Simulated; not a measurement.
# TlLu, PBE: a self-consistent calculation at fixed positions

Program: an electronic-structure code (development build), plane waves with its own PAW datasets. The cell is a known structure type with other elements put in, at an estimated volume. It was generated, and needn't be a real material.

## Input

Lengths are in Å, energies in eV and positions fractional. Keys for the starting density, mixing and convergence are left out.

```yaml
crystal:
  lattice:
    - [3.905157, 0.0, 0.0]
    - [0.0, 3.905157, 0.0]
    - [0.0, 0.0, 3.905157]
  atoms:
    - { symbol: Tl, position: [0.5, 0.5, 0.5] }
    - { symbol: Lu, position: [0.0, 0.0, 0.0] }
kpoints:
  mp_grid: { grid: [5, 5, 5], shift: [0.0, 0.0, 0.0] }
magnetization:
  spin_polarized: false
scf:
  occupations: { method: gaussian, width: 0.2657 }
  lower_state_search: "off"
hamiltonian:
  pseudopotentials: { kind: paw }
  xc: pbe
basis:
  ecutwfc: 420
```

## Result

- Free energy: -26176.9508 eV per cell, -13088.4754 eV per atom (its zero depends on the PAW datasets)
- Energy extrapolated to zero smearing: -26176.9325 eV per cell
- Valence electrons: 38
- k-points at the start of the run: 10
- Spin: not polarised

Electrons near each atom are the smooth valence density's integral over a sphere (radii in Å: Tl 1.40, Lu 1.40). The spheres may overlap, only waves up to 11 Å⁻¹ are summed, and the values aren't ionic charges.

| Atom | Electrons |
|---|---|
| Tl 1 | 11.34 |
| Lu 2 | 22.68 |

Long-wave Fourier components of the smooth valence density, as its integral over the cell times exp(-iG·r), in electrons:

| h k l | d, Å | Re | Im |
|---|---|---|---|
| 0 0 1 | 3.905 | 10.7 | 0.00 |
| 0 1 0 | 3.905 | 10.7 | 0.00 |
| 1 0 0 | 3.905 | 10.7 | 0.00 |
| 0 1 1 | 2.761 | 22.5 | 0.00 |
| 0 1 -1 | 2.761 | 22.5 | 0.00 |
| 1 0 1 | 2.761 | 22.5 | 0.00 |
| 1 0 -1 | 2.761 | 22.5 | 0.00 |
| 1 1 0 | 2.761 | 22.5 | 0.00 |
| 1 -1 0 | 2.761 | 22.5 | 0.00 |
| 1 1 1 | 2.255 | 9.47 | 0.00 |
| 1 1 -1 | 2.255 | 9.47 | 0.00 |
| 1 -1 1 | 2.255 | 9.47 | 0.00 |
| 1 -1 -1 | 2.255 | 9.47 | 0.00 |
| 0 0 2 | 1.953 | 15.9 | 0.00 |

This state isn't known to be the ground state.
